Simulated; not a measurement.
# Mo2Cl6, PBE: a self-consistent calculation at fixed positions

Program: an electronic-structure code (development build), plane waves with its own PAW datasets. The cell is strained, with displaced atoms. It was generated, and needn't be a real material. It carries a charge of +1 e.

## Input

Lengths are in Å, energies in eV and positions fractional. Keys for the starting density, mixing and convergence are left out.

```yaml
crystal:
  lattice:
    - [2.988915, 4.796219, 0.125887]
    - [2.978148, -4.789488, -0.182673]
    - [4.102158, -0.185046, -6.121633]
  atoms:
    - { symbol: Mo, position: [0.146057, 0.857461, 0.007039] }
    - { symbol: Mo, position: [0.849662, 0.135391, 0.002108] }
    - { symbol: Cl, position: [0.636175, 0.304697, 0.777899] }
    - { symbol: Cl, position: [0.64909, 0.295811, 0.235715] }
    - { symbol: Cl, position: [0.312255, 0.669033, 0.226109] }
    - { symbol: Cl, position: [0.336219, 0.648869, 0.772125] }
    - { symbol: Cl, position: [0.998772, 0.028872, 0.724044] }
    - { symbol: Cl, position: [0.994713, 0.991275, 0.258887] }
kpoints:
  mp_grid: { grid: [4, 4, 3], shift: [0.5, 0.0, 0.5] }
magnetization:
  spin_polarized: false
scf:
  occupations: { method: fermi_dirac }
  lower_state_search: "off"
hamiltonian:
  pseudopotentials: { kind: paw }
  xc: pbe
total_charge: 1
basis:
  ecutwfc: 420
```

## Result

- Free energy: -16401.9965 eV per cell, -2050.2496 eV per atom (its zero depends on the PAW datasets)
- Energy extrapolated to zero smearing: -16401.9121 eV per cell
- Valence electrons: 69
- k-points at the start of the run: 24
- Spin: not polarised

Electrons near each atom are the smooth valence density's integral over a sphere (radii in Å: Mo 1.40, Cl 1.28). The spheres may overlap, only waves up to 11 Å⁻¹ are summed, and the values aren't ionic charges.

| Atom | Electrons |
|---|---|
| Mo 1 | 12.59 |
| Mo 2 | 12.57 |
| Cl 3 | 6.24 |
| Cl 4 | 6.17 |
| Cl 5 | 6.28 |
| Cl 6 | 6.15 |
| Cl 7 | 6.19 |
| Cl 8 | 6.28 |

Long-wave Fourier components of the smooth valence density, as the integral over the cell of the density times exp(-iG·r), in electrons:

| h k l | d, Å | Re | Im |
|---|---|---|---|
| 0 0 1 | 6.073 | 25.4 | -0.77 |
| 0 1 1 | 4.945 | 13.1 | -0.95 |
| 1 0 1 | 4.875 | 9.98 | -1.53 |
| 1 -1 0 | 4.786 | -5.49 | 1.13 |
| 1 0 0 | 4.446 | 11.4 | -0.78 |
| 0 1 0 | 4.313 | 14.3 | -1.45 |
| 1 -1 -1 | 3.880 | -4.80 | -1.66 |
| 1 -1 1 | 3.648 | -7.64 | 1.60 |
| 0 1 2 | 3.487 | 10.9 | -0.23 |
| 1 0 2 | 3.375 | 9.44 | -1.23 |
| 0 0 2 | 3.037 | -4.81 | -1.16 |
| 1 0 -1 | 2.970 | 7.35 | 0.85 |
| 1 1 1 | 2.929 | 16.8 | 0.38 |
| 0 1 -1 | 2.876 | 6.89 | 1.08 |

This state isn't known to be the ground state.
